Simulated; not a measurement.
# OsPd2Si2, a composed functional: a self-consistent calculation at fixed positions

Program: an electronic-structure code (development build), plane waves with its own PAW datasets. The cell is a known structure type with other elements put in, at an estimated volume. It was generated, and needn't be a real material.

## Input

Lengths are in Å, energies in eV and positions fractional. Keys for the starting density, mixing and convergence are left out.

```yaml
crystal:
  lattice:
    - [0.0, 3.827438, 0.0]
    - [3.827438, 0.0, 0.0]
    - [1.913719, 1.913719, -4.663013]
  atoms:
    - { symbol: Os, position: [0.0, 0.0, 0.0] }
    - { symbol: Pd, position: [0.75, 0.25, 0.5] }
    - { symbol: Pd, position: [0.25, 0.75, 0.5] }
    - { symbol: Si, position: [0.383, 0.383, 0.234] }
    - { symbol: Si, position: [0.617, 0.617, 0.766] }
kpoints:
  mp_grid: { grid: [3, 3, 3], shift: [0, 0, 0] }
magnetization:
  spin_polarized: false
scf:
  occupations: { method: fermi_dirac, width: 0.1211 }
hamiltonian:
  pseudopotentials: { kind: paw }
  xc:
    exchange: pbe
    correlation: pbe
    exx: { coeff: 0.433, omega: 0.13 }
basis:
  ecutwfc: 420
```

## Result

The hybrid ran on the mesh above. Its free energy and density were then corrected to a 5×5×4 mesh, by adding the change that a PBE run showed between the two meshes.

- Free energy: -26613.9416 eV per cell, -5322.7883 eV per atom (its zero depends on the PAW datasets)
- Valence electrons: 60
- k-points at the start of the run: 6
- Spin: not polarised

Electrons near each atom are the smooth valence density's integral over a sphere (radii in Å: Os 1.40, Pd 1.40, Si 1.40). The spheres may overlap, only waves up to 11 Å⁻¹ are summed, and the values aren't ionic charges.

| Atom | Electrons |
|---|---|
| Os 1 | 14.59 |
| Pd 2 | 18.05 |
| Pd 3 | 18.05 |
| Si 4 | 4.28 |
| Si 5 | 4.28 |

Long-wave Fourier components of the smooth valence density, as its integral over the cell times exp(-iG·r), in electrons:

| h k l | d, Å | Re | Im |
|---|---|---|---|
| 0 0 1 | 4.663 | -16.7 | 0.00 |
| 0 1 0 | 3.541 | 8.27 | 0.00 |
| 0 1 1 | 3.541 | 8.27 | 0.00 |
| 1 0 0 | 3.541 | 8.27 | 0.00 |
| 1 0 1 | 3.541 | 8.27 | 0.00 |
| 1 1 1 | 2.706 | -11.9 | 0.00 |
| 1 -1 0 | 2.706 | -11.9 | 0.00 |
| 0 1 -1 | 2.413 | 7.46 | 0.00 |
| 1 0 -1 | 2.413 | 7.46 | 0.00 |
| 0 1 2 | 2.413 | 7.46 | 0.00 |
| 1 0 2 | 2.413 | 7.46 | 0.00 |
| 1 1 0 | 2.341 | 25.0 | 0.00 |
| 1 1 2 | 2.341 | 25.0 | 0.00 |
| 1 -1 1 | 2.341 | 25.0 | 0.00 |

This state isn't known to be the ground state.
